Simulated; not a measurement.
# Ge2O6Ba4, PBE: a self-consistent calculation at fixed positions

Program: an electronic-structure code (development build), plane waves with its own PAW datasets. The cell is a known structure type with other elements put in, at an estimated volume. It was generated, and needn't be a real material.

## Input

Lengths are in Å, energies in eV and positions fractional. Keys for the starting density, mixing and convergence are left out.

```yaml
crystal:
  lattice:
    - [0.0, 6.654969, 0.0]
    - [5.848747, -3.327484, 0.0]
    - [0.0, 0.0, -5.880316]
  atoms:
    - { symbol: Ge, position: [0.1782, 0.0, 0.5] }
    - { symbol: Ge, position: [0.8218, 0.0, 0.0] }
    - { symbol: O, position: [0.1315, 0.0, 0.1297] }
    - { symbol: O, position: [0.8685, 0.0, 0.6297] }
    - { symbol: Ba, position: [0.5198, 0.3516, 0.9847] }
    - { symbol: Ba, position: [0.4802, 0.6484, 0.4847] }
    - { symbol: Ba, position: [0.1682, 0.6484, 0.9847] }
    - { symbol: Ba, position: [0.8318, 0.3516, 0.4847] }
    - { symbol: O, position: [0.4695, 0.3044, 0.5914] }
    - { symbol: O, position: [0.5305, 0.6956, 0.0914] }
    - { symbol: O, position: [0.1651, 0.6956, 0.5914] }
    - { symbol: O, position: [0.8349, 0.3044, 0.0914] }
kpoints:
  mp_grid: { grid: [3, 3, 3], shift: [0.0, 0.5, 0.0] }
magnetization:
  spin_polarized: false
scf:
  occupations: { method: fermi_dirac }
  lower_state_search: "off"
hamiltonian:
  pseudopotentials: { kind: paw }
  xc: pbe
basis:
  ecutwfc: 420
```

## Result

- Free energy: -35797.2905 eV per cell, -2983.1075 eV per atom (its zero depends on the PAW datasets)
- Energy extrapolated to zero smearing: -35797.2865 eV per cell
- Valence electrons: 104
- k-points at the start of the run: 8
- Spin: not polarised

Electrons near each atom are the smooth valence density's integral over a sphere (radii in Å: Ge 1.40, O 0.95, Ba 1.40). The spheres may overlap, only waves up to 11 Å⁻¹ are summed, and the values aren't ionic charges.

| Atom | Electrons |
|---|---|
| Ge 1 | 12.86 |
| Ge 2 | 12.86 |
| O 3 | 5.57 |
| O 4 | 5.57 |
| Ba 5 | 7.63 |
| Ba 6 | 7.63 |
| Ba 7 | 7.63 |
| Ba 8 | 7.63 |
| O 9 | 5.74 |
| O 10 | 5.74 |
| O 11 | 5.74 |
| O 12 | 5.74 |

Long-wave Fourier components of the smooth valence density, as its integral over the cell times exp(-iG·r), in electrons:

| h k l | d, Å | Re | Im |
|---|---|---|---|
| 0 1 0 | 5.849 | 11.2 | 0.00 |
| 1 0 0 | 5.784 | 5.87 | 0.00 |
| 1 -1 0 | 5.784 | 5.87 | 0.00 |
| 1 0 1 | 4.124 | 1.17 | 15.9 |
| 1 0 -1 | 4.124 | -1.17 | 15.9 |
| 1 -1 1 | 4.124 | 1.17 | 15.9 |
| 1 -1 -1 | 4.124 | -1.17 | 15.9 |
| 1 1 0 | 3.364 | 32.7 | 0.00 |
| 1 -2 0 | 3.364 | 32.7 | 0.00 |
| 2 -1 0 | 3.328 | -32.8 | 0.00 |
| 0 0 2 | 2.940 | 39.2 | -23.1 |
| 0 2 0 | 2.924 | 9.99 | 0.00 |
| 1 1 1 | 2.920 | -14.5 | 10.0 |
| 1 1 -1 | 2.920 | 14.5 | 10.0 |

This state isn't known to be the ground state.
